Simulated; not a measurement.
# RuSb, PBE +U with spin-orbit coupling: a self-consistent calculation at fixed positions

Program: an electronic-structure code (development build), plane waves with its own PAW datasets. The cell is a known structure type with other elements put in, at an estimated volume. It was generated, and needn't be a real material.

## Input

Lengths are in Å, energies in eV and positions fractional. Keys for the starting density, mixing and convergence are left out.

```yaml
crystal:
  lattice:
    - [0.0, 2.81889111, 2.81889111]
    - [2.81889111, 0.0, 2.81889111]
    - [2.81889111, 2.81889111, 0.0]
  atoms:
    - { symbol: Ru, position: [0.0, 0.0, 0.0] }
    - { symbol: Sb, position: [0.5, 0.5, 0.5] }
kpoints:
  mp_grid: { grid: [6, 6, 6], shift: [0.0, 0.0, 0.0] }
magnetization:
  noncollinear: true
  spin_orbit: true
scf:
  occupations: { method: fermi_dirac }
hamiltonian:
  pseudopotentials: { kind: paw_fr }
  xc: pbe
  hubbard:
    projectors: all-electron-ortho-atomic
    sites: [{ species: Ru, l: d, u_eff: 2.92 }]
basis:
  ecutwfc: 420
```

## Result

- Free energy: -12363.7433 eV per cell, -6181.8717 eV per atom (its zero depends on the PAW datasets)
- Energy extrapolated to zero smearing: -12363.7160 eV per cell
- Valence electrons: 31
- k-points at the start of the run: 16
- Spin: spinor wavefunctions, with every site's spin moment under 0.01 μB

Electrons near each atom are the smooth valence density's integral over a sphere (radii in Å: Ru 1.40, Sb 1.40). The spheres may overlap, only waves up to 11 Å⁻¹ are summed, and the values aren't ionic charges.

| Atom | Electrons |
|---|---|
| Ru 1 | 15.01 |
| Sb 2 | 13.05 |

Eigenvalues of the Hubbard occupation matrices (spin and orbital together):

- Ru 1 4d: 0.58 0.58 0.58 0.58 0.85 0.85 0.91 0.91 0.91 0.91

Long-wave Fourier components of the smooth valence density, as its integral over the cell times exp(-iG·r), in electrons:

| h k l | d, Å | Re | Im |
|---|---|---|---|
| 0 0 1 | 3.255 | 1.01 | 0.00 |
| 0 1 0 | 3.255 | 1.01 | 0.00 |
| 1 0 0 | 3.255 | 1.01 | 0.00 |
| 1 1 1 | 3.255 | 1.01 | 0.00 |
| 0 1 1 | 2.819 | 17.4 | 0.00 |
| 1 0 1 | 2.819 | 17.4 | 0.00 |
| 1 1 0 | 2.819 | 17.4 | 0.00 |
| 0 1 -1 | 1.993 | 11.6 | 0.00 |
| 1 0 -1 | 1.993 | 11.6 | 0.00 |
| 1 1 2 | 1.993 | 11.6 | 0.00 |
| 1 2 1 | 1.993 | 11.6 | 0.00 |
| 1 -1 0 | 1.993 | 11.6 | 0.00 |
| 2 1 1 | 1.993 | 11.6 | 0.00 |
| 0 1 2 | 1.700 | -0.51 | 0.00 |

A later search on this cell and these settings reached a lower state, so the state above isn't the ground state.
